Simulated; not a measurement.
# Cs2F6Co, PBE: a self-consistent calculation at fixed positions

Program: an electronic-structure code (development build), plane waves with its own PAW datasets. The cell is strained, with displaced atoms. It was generated, and needn't be a real material.

## Input

Lengths are in Å, energies in eV and positions fractional. Keys for the starting density, mixing and convergence are left out.

```yaml
crystal:
  lattice:
    - [0.014912, 4.422333, 4.395716]
    - [4.432506, 0.007459, 4.403169]
    - [4.44703, 4.44431, -0.007065]
  atoms:
    - { symbol: Cs, position: [0.258732, 0.251195, 0.256251] }
    - { symbol: Cs, position: [0.751321, 0.76705, 0.740651] }
    - { symbol: F, position: [0.785962, 0.196001, 0.204865] }
    - { symbol: F, position: [0.208013, 0.806503, 0.189754] }
    - { symbol: F, position: [0.192568, 0.796016, 0.795497] }
    - { symbol: F, position: [0.803525, 0.202486, 0.784089] }
    - { symbol: F, position: [0.202439, 0.188507, 0.805479] }
    - { symbol: F, position: [0.788492, 0.826612, 0.190134] }
    - { symbol: Co, position: [0.998705, 0.011127, 0.001121] }
kpoints:
  mp_grid: { grid: [4, 4, 4], shift: [0.0, 0.0, 0.0] }
magnetization:
  spin_polarized: false
scf:
  occupations: { method: fermi_dirac }
  lower_state_search: "off"
hamiltonian:
  pseudopotentials: { kind: paw }
  xc: pbe
basis:
  ecutwfc: 420
```

## Result

- Free energy: -21321.5861 eV per cell, -2369.0651 eV per atom (its zero depends on the PAW datasets)
- Energy extrapolated to zero smearing: -21321.4545 eV per cell
- Valence electrons: 77
- k-points at the start of the run: 36
- Spin: not polarised

Electrons near each atom are the smooth valence density's integral over a sphere (radii in Å: Cs 1.40, F 0.96, Co 1.39). The spheres may overlap, only waves up to 11 Å⁻¹ are summed, and the values aren't ionic charges.

| Atom | Electrons |
|---|---|
| Cs 1 | 6.69 |
| Cs 2 | 6.69 |
| F 3 | 6.73 |
| F 4 | 6.71 |
| F 5 | 6.67 |
| F 6 | 6.68 |
| F 7 | 6.76 |
| F 8 | 6.72 |
| Co 9 | 19.40 |

Long-wave Fourier components of the smooth valence density, as the integral over the cell of the density times exp(-iG·r), in electrons:

| h k l | d, Å | Re | Im |
|---|---|---|---|
| 0 0 1 | 5.122 | 26.2 | 0.30 |
| 1 1 1 | 5.111 | 26.7 | -0.55 |
| 0 1 0 | 5.100 | 28.9 | -1.29 |
| 1 0 0 | 5.089 | 25.5 | 0.34 |
| 0 1 1 | 4.432 | 18.5 | -0.59 |
| 1 0 1 | 4.429 | 18.5 | 1.13 |
| 1 1 0 | 4.403 | 19.4 | 0.58 |
| 1 1 2 | 3.144 | 11.5 | -3.09 |
| 0 1 -1 | 3.128 | 13.3 | 0.56 |
| 1 2 1 | 3.124 | 13.0 | -3.36 |
| 1 0 -1 | 3.123 | 11.7 | -2.17 |
| 1 -1 0 | 3.123 | 11.7 | 1.66 |
| 2 1 1 | 3.118 | 11.4 | 0.26 |
| 1 0 2 | 2.677 | 11.4 | -0.68 |

This state isn't known to be the ground state. Spin polarisation was switched off, and a magnetic state may lie much lower.
